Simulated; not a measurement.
# Ta2O5, r2SCAN with spin-orbit coupling: a self-consistent calculation at fixed positions

Program: an electronic-structure code (development build), plane waves with its own PAW datasets. The cell is strained, with displaced atoms. It was generated, and needn't be a real material.

## Input

Lengths are in Å, energies in eV and positions fractional. Keys for the starting density, mixing and convergence are left out.

```yaml
crystal:
  lattice:
    - [2.52608658, 2.32873387, -0.00319226]
    - [2.49767048, -2.29713637, 0.0577506]
    - [1.69967804, 0.08317081, -5.49608892]
  atoms:
    - { symbol: Ta, position: [0.22288972, 0.22288263, 0.69959817] }
    - { symbol: Ta, position: [0.77720083, 0.80666573, 0.24838334] }
    - { symbol: O, position: [0.35253263, 0.01646804, 0.08111489] }
    - { symbol: O, position: [0.95906507, 0.63577572, 0.95663646] }
    - { symbol: O, position: [0.7637439, 0.42256536, 0.68415155] }
    - { symbol: O, position: [0.55611742, 0.20056577, 0.32341705] }
    - { symbol: O, position: [0.25065617, 0.74615417, 0.51761695] }
kpoints:
  mp_grid: { grid: [5, 5, 3], shift: [0.0, 0.5, 0.0] }
magnetization:
  noncollinear: true
  spin_orbit: true
scf:
  occupations: { method: gaussian, width: 0.1138 }
hamiltonian:
  pseudopotentials: { kind: paw_fr }
  xc: r2scan
basis:
  ecutwfc: 500
```

## Result

- Free energy: -22681.1585 eV per cell, -3240.1655 eV per atom (its zero depends on the PAW datasets)
- Energy extrapolated to zero smearing: -22681.1585 eV per cell
- Valence electrons: 56
- k-points at the start of the run: 38
- Spin: spinor wavefunctions, with every site's spin moment under 0.01 μB

Electrons near each atom are the smooth valence density's integral over a sphere (radii in Å: Ta 1.40, O 0.95). The spheres may overlap, only waves up to 11 Å⁻¹ are summed, and the values aren't ionic charges.

| Atom | Electrons |
|---|---|
| Ta 1 | 12.44 |
| Ta 2 | 13.20 |
| O 3 | 5.87 |
| O 4 | 5.90 |
| O 5 | 6.10 |
| O 6 | 6.30 |
| O 7 | 6.03 |

Long-wave Fourier components of the smooth valence density, as its integral over the cell times exp(-iG·r), in electrons:

| h k l | d, Å | Re | Im |
|---|---|---|---|
| 0 0 1 | 5.513 | -2.90 | -1.01 |
| 1 0 0 | 3.343 | 0.06 | -0.94 |
| 0 1 0 | 3.328 | 2.41 | 0.88 |
| 1 0 1 | 3.180 | 12.1 | 8.92 |
| 0 1 1 | 3.104 | 10.8 | -5.99 |
| 0 0 2 | 2.756 | -5.88 | -5.78 |
| 0 1 -1 | 2.648 | -5.57 | 11.2 |
| 1 0 -1 | 2.618 | -3.66 | -4.40 |
| 1 1 1 | 2.481 | 0.31 | 1.81 |
| 1 1 0 | 2.408 | -9.03 | 0.61 |
| 1 0 2 | 2.397 | -2.70 | -8.73 |
| 0 1 2 | 2.337 | -3.13 | 7.14 |
| 1 -1 0 | 2.312 | -2.46 | -11.5 |
| 1 -1 1 | 2.153 | 1.28 | -3.23 |

This state isn't known to be the ground state.
